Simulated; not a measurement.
# NaCoO2, r2SCAN +U with spin-orbit coupling: a self-consistent calculation at fixed positions

Program: an electronic-structure code (development build), plane waves with its own PAW datasets. The cell is a known structure type with other elements put in, at an estimated volume. It was generated, and needn't be a real material.

## Input

Lengths are in Å, energies in eV and positions fractional. Keys for the starting density, mixing and convergence are left out.

```yaml
crystal:
  lattice:
    - [1.388423, 2.404818, 0.0]
    - [-1.388423, 2.404818, 0.0]
    - [0.0, -1.603212, 5.125091]
  atoms:
    - { symbol: Na, position: [0.0, 0.0, 0.0] }
    - { symbol: Co, position: [0.5, 0.5, 0.5], spin: 3, spin_axis: [0.0, -0.29855, 0.95439] }
    - { symbol: O, position: [0.228, 0.228, 0.684] }
    - { symbol: O, position: [0.772, 0.772, 0.316] }
kpoints:
  mp_grid: { grid: [7, 7, 4], shift: [0.5, 0.5, 0.5] }
magnetization:
  noncollinear: true
  spin_orbit: true
scf:
  occupations: { method: fermi_dirac }
hamiltonian:
  pseudopotentials: { kind: paw_fr }
  xc: r2scan
  hubbard:
    projectors: all-electron-ortho-atomic
    sites: [{ species: Co, l: d, u_eff: 2.36 }]
basis:
  ecutwfc: 500
```

## Result

- Free energy: -7755.5764 eV per cell, -1938.8941 eV per atom (its zero depends on the PAW datasets)
- Energy extrapolated to zero smearing: -7755.5764 eV per cell
- Valence electrons: 38
- k-points at the start of the run: 56
- Spin: spinor wavefunctions, with every site's spin moment under 0.01 μB

Electrons near each atom are the smooth valence density's integral over a sphere (radii in Å: Na 1.40, Co 1.39, O 0.95). The spheres may overlap, only waves up to 11 Å⁻¹ are summed, and the values aren't ionic charges.

| Atom | Electrons |
|---|---|
| Na 1 | 8.72 |
| Co 2 | 18.62 |
| O 3 | 5.87 |
| O 4 | 5.87 |

Eigenvalues of the Hubbard occupation matrices (spin and orbital together):

- Co 2 3d: 0.34 0.34 0.34 0.34 0.99 0.99 0.99 0.99 0.99 0.99

Long-wave Fourier components of the smooth valence density, as its integral over the cell times exp(-iG·r), in electrons:

| h k l | d, Å | Re | Im |
|---|---|---|---|
| 0 0 1 | 5.125 | -11.6 | 0.00 |
| 0 0 2 | 2.562 | 12.1 | 0.00 |
| 0 1 0 | 2.376 | -3.93 | 0.00 |
| 1 0 0 | 2.376 | -3.93 | 0.00 |
| 1 1 -1 | 2.376 | -3.93 | 0.00 |
| 0 1 -1 | 2.295 | 9.53 | 0.00 |
| 1 0 -1 | 2.295 | 9.53 | 0.00 |
| 1 1 0 | 2.295 | 9.53 | 0.00 |
| 0 1 1 | 2.039 | 20.5 | 0.00 |
| 1 0 1 | 2.039 | 20.5 | 0.00 |
| 1 1 -2 | 2.039 | 20.5 | 0.00 |
| 0 1 -2 | 1.894 | -0.47 | 0.00 |
| 1 0 -2 | 1.894 | -0.47 | 0.00 |
| 1 1 1 | 1.894 | -0.47 | 0.00 |

This state isn't known to be the ground state.
